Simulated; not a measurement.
# Sm2Hg2, r2SCAN +U: a self-consistent calculation at fixed positions

Program: an electronic-structure code (development build), plane waves with its own PAW datasets. The cell is a known structure type with other elements put in, at an estimated volume. It was generated, and needn't be a real material.

## Input

Lengths are in Å, energies in eV and positions fractional. Keys for the starting density, mixing and convergence are left out.

```yaml
crystal:
  lattice:
    - [3.75849936, 3.75849936, 0.0]
    - [3.75849936, -3.75849936, 0.0]
    - [0.0, 0.0, 3.75849936]
  atoms:
    - { symbol: Sm, position: [0.0, 0.5, 0.5] }
    - { symbol: Sm, position: [0.5, 0.0, 0.5] }
    - { symbol: Hg, position: [0.0, 0.0, 0.0] }
    - { symbol: Hg, position: [0.5, 0.5, 0.0] }
kpoints:
  mp_grid: { grid: [4, 4, 5], shift: [0.0, 0.0, 0.0] }
magnetization:
  spin_polarized: true
scf:
  occupations: { method: fermi_dirac }
hamiltonian:
  pseudopotentials: { kind: paw }
  xc: r2scan
  hubbard:
    projectors: all-electron-ortho-atomic
    sites: [{ species: Sm, l: f, u_eff: 5.27 }]
basis:
  ecutwfc: 500
```

## Result

- Free energy: -44173.6362 eV per cell, -11043.4091 eV per atom (its zero depends on the PAW datasets)
- Energy extrapolated to zero smearing: -44173.6051 eV per cell
- Valence electrons: 72
- k-points at the start of the run: 42 (the crystal's symmetry wasn't imposed)
- Spin: collinear
- Total spin moment of the cell: about 0.0 μB

Electrons near each atom are the smooth valence density's integral over a sphere (radii in Å: Sm 1.40, Hg 1.40). The spheres may overlap, only waves up to 11 Å⁻¹ are summed, and the values aren't ionic charges. The spin moments are the program's own, from other spheres that don't overlap.

| Atom | Electrons | Spin moment, μB |
|---|---|---|
| Sm 1 | 13.86 | -6.00 |
| Sm 2 | 13.86 | 6.00 |
| Hg 3 | 18.71 | 0.00 |
| Hg 4 | 18.71 | 0.00 |

Long-wave Fourier components of the smooth valence density, as its integral over the cell times exp(-iG·r), in electrons:

| h k l | d, Å | Re | Im |
|---|---|---|---|
| 0 0 1 | 3.759 | 8.23 | 0.00 |
| 1 1 0 | 3.759 | 8.23 | 0.00 |
| 1 -1 0 | 3.759 | 8.23 | 0.00 |
| 0 2 0 | 2.658 | 38.0 | 0.00 |
| 1 1 1 | 2.658 | 38.0 | 0.00 |
| 1 1 -1 | 2.658 | 38.0 | 0.00 |
| 1 -1 1 | 2.658 | 38.0 | 0.00 |
| 1 -1 -1 | 2.658 | 38.0 | 0.00 |
| 2 0 0 | 2.658 | 38.0 | 0.00 |
| 0 2 1 | 2.170 | 5.14 | 0.00 |
| 0 2 -1 | 2.170 | 5.14 | 0.00 |
| 2 0 1 | 2.170 | 5.14 | 0.00 |
| 2 0 -1 | 2.170 | 5.14 | 0.00 |
| 1 2 1 | 2.009 | 0.02 | 0.00 |

This state isn't known to be the ground state. An open f shell has many self-consistent states, and a run often ends in a higher one.
